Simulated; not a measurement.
# CsCl, PBE: a self-consistent calculation at fixed positions

Program: an electronic-structure code (development build), plane waves with its own PAW datasets. The system is an isolated atom, molecule or cluster in a periodic box.

## Input

Lengths are in Å, energies in eV and positions fractional. Keys for the starting density, mixing and convergence are left out.

```yaml
crystal:
  lattice:
    - [11.508991, 0.0, 0.0]
    - [0.0, 14.722341, 0.0]
    - [0.0, 0.0, 10.693938]
  atoms:
    - { symbol: Cs, position: [0.7865, 0.050376, 0.389425] }
    - { symbol: Cl, position: [0.016594, 0.795558, 0.399382] }
kpoints:
  mp_grid: { grid: [1, 1, 1], shift: [0.0, 0.0, 0.0] }
magnetization:
  spin_polarized: false
scf:
  occupations: { method: fermi_dirac }
  lower_state_search: "off"
hamiltonian:
  pseudopotentials: { kind: paw }
  xc: pbe
basis:
  ecutwfc: 420
```

## Result

- Free energy: -6751.2231 eV per cell, -3375.6115 eV per atom (its zero depends on the PAW datasets)
- Energy extrapolated to zero smearing: -6751.2073 eV per cell
- Valence electrons: 16
- k-points at the start of the run: 1
- Spin: not polarised

Electrons near each atom are the smooth valence density's integral over a sphere (radii in Å: Cs 1.40, Cl 1.28). The spheres may overlap, only waves up to 11 Å⁻¹ are summed, and the values aren't ionic charges.

| Atom | Electrons |
|---|---|
| Cs 1 | 6.65 |
| Cl 2 | 6.11 |

Long-wave Fourier components of the smooth valence density, as its integral over the cell times exp(-iG·r), in electrons:

| h k l | d, Å | Re | Im |
|---|---|---|---|
| 0 1 0 | 14.722 | 9.59 | 4.83 |
| 1 0 0 | 11.509 | 9.10 | 6.66 |
| 0 0 1 | 10.694 | -11.7 | -9.15 |
| 1 1 0 | 9.067 | 6.52 | 12.8 |
| 1 -1 0 | 9.067 | 0.72 | 0.24 |
| 0 1 1 | 8.652 | -4.36 | -9.32 |
| 0 1 -1 | 8.652 | -9.46 | 1.87 |
| 1 0 1 | 7.834 | -2.78 | -9.79 |
| 1 0 -1 | 7.834 | -10.7 | 0.37 |
| 0 2 0 | 7.361 | -0.12 | -0.35 |
| 1 1 1 | 6.916 | 2.58 | -13.2 |
| 1 1 -1 | 6.916 | -12.1 | -5.64 |
| 1 -1 1 | 6.916 | -0.12 | -0.25 |
| 1 -1 -1 | 6.916 | -1.00 | 0.47 |

This state isn't known to be the ground state.
